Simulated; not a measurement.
# LaAlO3, r2SCAN with spin-orbit coupling: a self-consistent calculation at fixed positions

Program: an electronic-structure code (development build), plane waves with its own PAW datasets. The cell matches entry 2206576 of the Crystallography Open Database, at 0.974 times its volume per atom.

## Input

Lengths are in Å, energies in eV and positions fractional. Keys for the starting density, mixing and convergence are left out.

```yaml
crystal:
  lattice:
    - [3.757988, 0.0, 0.0]
    - [0.0, 3.757988, 0.0]
    - [0.0, 0.0, 3.757988]
  atoms:
    - { symbol: La, position: [0.0, 0.0, 0.0] }
    - { symbol: Al, position: [0.5, 0.5, 0.5] }
    - { symbol: O, position: [0.5, 0.5, 0.0] }
    - { symbol: O, position: [0.0, 0.5, 0.5] }
    - { symbol: O, position: [0.5, 0.0, 0.5] }
kpoints:
  mp_grid: { grid: [5, 5, 5], shift: [0.5, 0.5, 0.5] }
magnetization:
  noncollinear: true
  spin_orbit: true
scf:
  occupations: { method: fermi_dirac }
hamiltonian:
  pseudopotentials: { kind: paw_fr }
  xc: r2scan
basis:
  ecutwfc: 500
```

## Result

- Free energy: -8506.8420 eV per cell, -1701.3684 eV per atom (its zero depends on the PAW datasets)
- Energy extrapolated to zero smearing: -8506.8420 eV per cell
- Valence electrons: 32
- k-points at the start of the run: 10
- Spin: spinor wavefunctions, with every site's spin moment under 0.01 μB

Electrons near each atom are the smooth valence density's integral over a sphere (radii in Å: La 1.40, Al 1.40, O 0.95). The spheres may overlap, only waves up to 11 Å⁻¹ are summed, and the values aren't ionic charges.

| Atom | Electrons |
|---|---|
| La 1 | 8.17 |
| Al 2 | 4.24 |
| O 3 | 5.87 |
| O 4 | 5.87 |
| O 5 | 5.87 |

Long-wave Fourier components of the smooth valence density, as its integral over the cell times exp(-iG·r), in electrons:

| h k l | d, Å | Re | Im |
|---|---|---|---|
| 0 0 1 | 3.758 | -0.55 | 0.00 |
| 0 1 0 | 3.758 | -0.55 | 0.00 |
| 1 0 0 | 3.758 | -0.55 | 0.00 |
| 0 1 1 | 2.657 | -0.78 | 0.00 |
| 0 1 -1 | 2.657 | -0.78 | 0.00 |
| 1 0 1 | 2.657 | -0.78 | 0.00 |
| 1 0 -1 | 2.657 | -0.78 | 0.00 |
| 1 1 0 | 2.657 | -0.78 | 0.00 |
| 1 -1 0 | 2.657 | -0.78 | 0.00 |
| 1 1 1 | 2.170 | 12.2 | 0.00 |
| 1 1 -1 | 2.170 | 12.2 | 0.00 |
| 1 -1 1 | 2.170 | 12.2 | 0.00 |
| 1 -1 -1 | 2.170 | 12.2 | 0.00 |
| 0 0 2 | 1.879 | 9.35 | 0.00 |

This state isn't known to be the ground state.
